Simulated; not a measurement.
# P4Bi4Cl4, PBEsol with spin-orbit coupling: a self-consistent calculation at fixed positions

Program: an electronic-structure code (development build), plane waves with its own PAW datasets. The cell is a known structure type with other elements put in, at an estimated volume. It was generated, and needn't be a real material.

## Input

Lengths are in Å, energies in eV and positions fractional. Keys for the starting density, mixing and convergence are left out.

```yaml
crystal:
  lattice:
    - [7.744118, 0.0, 0.0]
    - [0.0, 3.992055, 0.0]
    - [0.0, 0.0, 9.983386]
  atoms:
    - { symbol: P, position: [0.8214, 0.25, 0.9514] }
    - { symbol: P, position: [0.6786, 0.75, 0.4514] }
    - { symbol: P, position: [0.3214, 0.25, 0.5486] }
    - { symbol: P, position: [0.1786, 0.75, 0.0486] }
    - { symbol: Bi, position: [0.13966, 0.25, 0.8677] }
    - { symbol: Bi, position: [0.36034, 0.75, 0.3677] }
    - { symbol: Bi, position: [0.63966, 0.25, 0.6323] }
    - { symbol: Bi, position: [0.86034, 0.75, 0.1323] }
    - { symbol: Cl, position: [0.5194, 0.25, 0.1927] }
    - { symbol: Cl, position: [0.9806, 0.75, 0.6927] }
    - { symbol: Cl, position: [0.0194, 0.25, 0.3073] }
    - { symbol: Cl, position: [0.4806, 0.75, 0.8073] }
kpoints:
  mp_grid: { grid: [3, 5, 2], shift: [0.0, 0.0, 0.5] }
magnetization:
  noncollinear: true
  spin_orbit: true
scf:
  occupations: { method: fermi_dirac }
hamiltonian:
  pseudopotentials: { kind: paw_fr }
  xc: pbesol
basis:
  ecutwfc: 420
```

## Result

- Free energy: -56334.9453 eV per cell, -4694.5788 eV per atom (its zero depends on the PAW datasets)
- Energy extrapolated to zero smearing: -56334.8170 eV per cell
- Valence electrons: 108
- k-points at the start of the run: 6
- Spin: spinor wavefunctions, with every site's spin moment under 0.01 μB

Electrons near each atom are the smooth valence density's integral over a sphere (radii in Å: P 1.39, Bi 1.40, Cl 1.28). The spheres may overlap, only waves up to 11 Å⁻¹ are summed, and the values aren't ionic charges.

| Atom | Electrons |
|---|---|
| P 1 | 4.23 |
| P 2 | 4.23 |
| P 3 | 4.23 |
| P 4 | 4.23 |
| Bi 5 | 12.81 |
| Bi 6 | 12.81 |
| Bi 7 | 12.81 |
| Bi 8 | 12.81 |
| Cl 9 | 6.14 |
| Cl 10 | 6.14 |
| Cl 11 | 6.14 |
| Cl 12 | 6.14 |

Long-wave Fourier components of the smooth valence density, as its integral over the cell times exp(-iG·r), in electrons:

| h k l | d, Å | Re | Im |
|---|---|---|---|
| 1 0 1 | 6.119 | 19.5 | 0.00 |
| 1 0 -1 | 6.119 | 19.5 | 0.00 |
| 0 0 2 | 4.992 | -9.51 | 0.00 |
| 1 0 2 | 4.196 | 27.4 | 0.00 |
| 1 0 -2 | 4.196 | -27.4 | 0.00 |
| 2 0 0 | 3.872 | 4.39 | 0.00 |
| 0 1 1 | 3.707 | 14.3 | 0.00 |
| 0 1 -1 | 3.707 | -14.3 | 0.00 |
| 2 0 1 | 3.610 | 20.9 | 0.00 |
| 2 0 -1 | 3.610 | -20.9 | 0.00 |
| 1 1 1 | 3.343 | -10.2 | 0.00 |
| 1 1 -1 | 3.343 | -10.2 | 0.00 |
| 1 -1 1 | 3.343 | 10.2 | 0.00 |
| 1 -1 -1 | 3.343 | 10.2 | 0.00 |

This state isn't known to be the ground state.
